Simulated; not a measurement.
# Ti2Pr4, PBE: a self-consistent calculation at fixed positions

Program: an electronic-structure code (development build), plane waves with its own PAW datasets. The cell is a known structure type with other elements put in, then strained and with its atoms displaced. It was generated, and needn't be a real material.

## Input

Lengths are in Å, energies in eV and positions fractional. Keys for the starting density, mixing and convergence are left out.

```yaml
crystal:
  lattice:
    - [2.846774, 4.952606, 0.01383]
    - [-2.690634, 4.862459, 0.207232]
    - [-0.251841, 0.166196, 7.495283]
  atoms:
    - { symbol: Ti, position: [0.344333, 0.308449, 0.293175] }
    - { symbol: Ti, position: [0.717411, 0.626294, 0.775576] }
    - { symbol: Pr, position: [0.004704, 0.014884, 0.019105] }
    - { symbol: Pr, position: [0.9825, 0.026252, 0.524827] }
    - { symbol: Pr, position: [0.304899, 0.346613, 0.766345] }
    - { symbol: Pr, position: [0.603014, 0.683455, 0.299404] }
kpoints:
  mp_grid: { grid: [4, 4, 3], shift: [0.5, 0.0, 0.5] }
magnetization:
  spin_polarized: false
scf:
  occupations: { method: fermi_dirac }
  lower_state_search: "off"
hamiltonian:
  pseudopotentials: { kind: paw }
  xc: pbe
basis:
  ecutwfc: 420
```

## Result

- Free energy: -32732.5775 eV per cell, -5455.4296 eV per atom (its zero depends on the PAW datasets)
- Energy extrapolated to zero smearing: -32731.6653 eV per cell
- Valence electrons: 76
- k-points at the start of the run: 24
- Spin: not polarised

Electrons near each atom are the smooth valence density's integral over a sphere (radii in Å: Ti 1.40, Pr 1.40). The spheres may overlap, only waves up to 11 Å⁻¹ are summed, and the values aren't ionic charges.

| Atom | Electrons |
|---|---|
| Ti 1 | 10.55 |
| Ti 2 | 10.57 |
| Pr 3 | 10.36 |
| Pr 4 | 10.39 |
| Pr 5 | 10.44 |
| Pr 6 | 10.45 |

Long-wave Fourier components of the smooth valence density, as its integral over the cell times exp(-iG·r), in electrons:

| h k l | d, Å | Re | Im |
|---|---|---|---|
| 0 0 1 | 7.476 | -3.41 | 1.14 |
| 1 1 0 | 4.902 | -0.16 | -3.23 |
| 1 0 0 | 4.886 | 0.45 | -0.87 |
| 0 1 0 | 4.744 | -1.18 | -3.65 |
| 1 1 1 | 4.189 | 1.04 | -3.27 |
| 1 0 -1 | 4.164 | 6.73 | -6.81 |
| 0 1 1 | 4.163 | -0.21 | -3.47 |
| 1 0 1 | 4.020 | -1.19 | 6.74 |
| 1 1 -1 | 4.015 | 0.03 | 1.85 |
| 0 1 -1 | 3.865 | 1.46 | 5.11 |
| 0 0 2 | 3.738 | -14.4 | 8.82 |
| 0 1 2 | 3.061 | 22.4 | -8.20 |
| 1 1 2 | 3.041 | 23.3 | -8.23 |
| 1 0 -2 | 3.025 | 20.9 | 9.86 |

This state isn't known to be the ground state.
